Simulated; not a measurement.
# Se4I4As4, r2SCAN with spin-orbit coupling: a self-consistent calculation at fixed positions

Program: an electronic-structure code (development build), plane waves with its own PAW datasets. The cell is strained, with displaced atoms. It was generated, and needn't be a real material.

## Input

Lengths are in Å, energies in eV and positions fractional. Keys for the starting density, mixing and convergence are left out.

```yaml
crystal:
  lattice:
    - [8.913765, -0.013006, 0.005192]
    - [-0.006164, 4.210978, -0.002424]
    - [-0.659591, -0.004673, 9.786249]
  atoms:
    - { symbol: Se, position: [0.100989, 0.030056, 0.18027] }
    - { symbol: Se, position: [0.398398, 0.542437, 0.318235] }
    - { symbol: Se, position: [0.898402, 0.941977, 0.814505] }
    - { symbol: Se, position: [0.599504, 0.446723, 0.679217] }
    - { symbol: I, position: [0.267731, 0.493529, 0.920194] }
    - { symbol: I, position: [0.223087, 0.988584, 0.580947] }
    - { symbol: I, position: [0.722714, 0.512147, 0.085842] }
    - { symbol: I, position: [0.773823, 0.02369, 0.413965] }
    - { symbol: As, position: [0.35907, 0.134393, 0.136844] }
    - { symbol: As, position: [0.139399, 0.626662, 0.360249] }
    - { symbol: As, position: [0.641447, 0.865314, 0.856559] }
    - { symbol: As, position: [0.858292, 0.353726, 0.638539] }
kpoints:
  mp_grid: { grid: [2, 4, 2], shift: [0.5, 0.0, 0.5] }
magnetization:
  noncollinear: true
  spin_orbit: true
scf:
  occupations: { method: fermi_dirac }
hamiltonian:
  pseudopotentials: { kind: paw_fr }
  xc: r2scan
basis:
  ecutwfc: 500
```

## Result

- Free energy: -71411.8731 eV per cell, -5950.9894 eV per atom (its zero depends on the PAW datasets)
- Energy extrapolated to zero smearing: -71411.8730 eV per cell
- Valence electrons: 192
- k-points at the start of the run: 8
- Spin: spinor wavefunctions, with every site's spin moment under 0.01 μB

Electrons near each atom are the smooth valence density's integral over a sphere (radii in Å: Se 1.40, I 1.40, As 1.40). The spheres may overlap, only waves up to 11 Å⁻¹ are summed, and the values aren't ionic charges.

| Atom | Electrons |
|---|---|
| Se 1 | 15.01 |
| Se 2 | 15.00 |
| Se 3 | 15.03 |
| Se 4 | 15.00 |
| I 5 | 15.06 |
| I 6 | 15.06 |
| I 7 | 15.04 |
| I 8 | 15.06 |
| As 9 | 13.86 |
| As 10 | 13.87 |
| As 11 | 13.86 |
| As 12 | 13.89 |

Long-wave Fourier components of the smooth valence density, as its integral over the cell times exp(-iG·r), in electrons:

| h k l | d, Å | Re | Im |
|---|---|---|---|
| 0 0 1 | 9.787 | -0.49 | -0.58 |
| 1 0 0 | 8.894 | 0.57 | -0.04 |
| 1 0 -1 | 6.812 | 23.9 | -1.29 |
| 1 0 1 | 6.374 | -43.7 | -0.60 |
| 0 0 2 | 4.893 | -17.0 | -1.20 |
| 2 0 0 | 4.447 | -43.7 | -1.90 |
| 1 0 -2 | 4.413 | -0.20 | -3.00 |
| 0 1 0 | 4.211 | 0.20 | -0.14 |
| 1 0 2 | 4.171 | 0.15 | -1.66 |
| 2 0 -1 | 4.154 | -0.82 | -1.05 |
| 2 0 1 | 3.951 | -0.27 | -0.14 |
| 0 1 -1 | 3.870 | -2.76 | 1.61 |
| 0 1 1 | 3.866 | -2.97 | 3.74 |
| 1 -1 0 | 3.810 | 24.7 | -0.87 |

This state isn't known to be the ground state.
